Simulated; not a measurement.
# Mn2Cr4O8, a composed functional: a self-consistent calculation at fixed positions

Program: an electronic-structure code (development build), plane waves with its own PAW datasets. The cell is a known structure type with other elements put in, at an estimated volume. It was generated, and needn't be a real material.

## Input

Lengths are in Å, energies in eV and positions fractional. Keys for the starting density, mixing and convergence are left out.

```yaml
crystal:
  lattice:
    - [0.0, 4.108982, 4.108982]
    - [4.108982, 0.0, 4.108982]
    - [4.108982, 4.108982, 0.0]
  atoms:
    - { symbol: Mn, position: [0.125, 0.125, 0.125] }
    - { symbol: Mn, position: [0.875, 0.875, 0.875] }
    - { symbol: Cr, position: [0.5, 0.5, 0.5] }
    - { symbol: Cr, position: [0.0, 0.5, 0.5] }
    - { symbol: Cr, position: [0.5, 0.5, 0.0] }
    - { symbol: Cr, position: [0.5, 0.0, 0.5] }
    - { symbol: O, position: [0.2619, 0.2619, 0.2619] }
    - { symbol: O, position: [0.2857, 0.7381, 0.7381] }
    - { symbol: O, position: [0.2619, 0.2619, 0.7143] }
    - { symbol: O, position: [0.7381, 0.2857, 0.7381] }
    - { symbol: O, position: [0.7143, 0.2619, 0.2619] }
    - { symbol: O, position: [0.7381, 0.7381, 0.7381] }
    - { symbol: O, position: [0.2619, 0.7143, 0.2619] }
    - { symbol: O, position: [0.7381, 0.7381, 0.2857] }
kpoints:
  mp_grid: { grid: [4, 4, 4], shift: [0.0, 0.0, 0.0] }
magnetization:
  spin_polarized: false
scf:
  occupations: { method: gaussian, width: 0.0475 }
  lower_state_search: "off"
hamiltonian:
  pseudopotentials: { kind: paw }
  xc:
    exchange: { pbe: { weight: 1.0, kappa: 1.116, mu: 0.1169 } }
    correlation: { pbe: { weight: 1.0, beta: 0.0688 } }
basis:
  ecutwfc: 420
```

## Result

- Free energy: -25567.9915 eV per cell, -1826.2851 eV per atom (its zero depends on the PAW datasets)
- Energy extrapolated to zero smearing: -25567.9796 eV per cell
- Valence electrons: 134
- k-points at the start of the run: 8
- Spin: not polarised

Electrons near each atom are the smooth valence density's integral over a sphere (radii in Å: Mn 1.40, Cr 1.40, O 0.95). The spheres may overlap, only waves up to 11 Å⁻¹ are summed, and the values aren't ionic charges.

| Atom | Electrons |
|---|---|
| Mn 1 | 14.95 |
| Mn 2 | 14.95 |
| Cr 3 | 14.46 |
| Cr 4 | 14.46 |
| Cr 5 | 14.46 |
| Cr 6 | 14.46 |
| O 7 | 5.74 |
| O 8 | 5.74 |
| O 9 | 5.74 |
| O 10 | 5.74 |
| O 11 | 5.74 |
| O 12 | 5.74 |
| O 13 | 5.74 |
| O 14 | 5.74 |

Long-wave Fourier components of the smooth valence density, as its integral over the cell times exp(-iG·r), in electrons:

| h k l | d, Å | Re | Im |
|---|---|---|---|
| 0 0 1 | 4.745 | -10.1 | 0.00 |
| 0 1 0 | 4.745 | -10.1 | 0.00 |
| 1 0 0 | 4.745 | -10.1 | 0.00 |
| 1 1 1 | 4.745 | 10.1 | 0.00 |
| 0 1 -1 | 2.905 | 21.1 | 0.00 |
| 1 0 -1 | 2.905 | 21.1 | 0.00 |
| 1 1 2 | 2.905 | -21.1 | 0.00 |
| 1 2 1 | 2.905 | -21.1 | 0.00 |
| 1 -1 0 | 2.905 | 21.1 | 0.00 |
| 2 1 1 | 2.905 | -21.1 | 0.00 |
| 0 1 2 | 2.478 | -28.0 | 0.00 |
| 0 2 1 | 2.478 | -28.0 | 0.00 |
| 1 0 2 | 2.478 | -28.0 | 0.00 |
| 1 1 -1 | 2.478 | 28.0 | 0.00 |

This state isn't known to be the ground state.
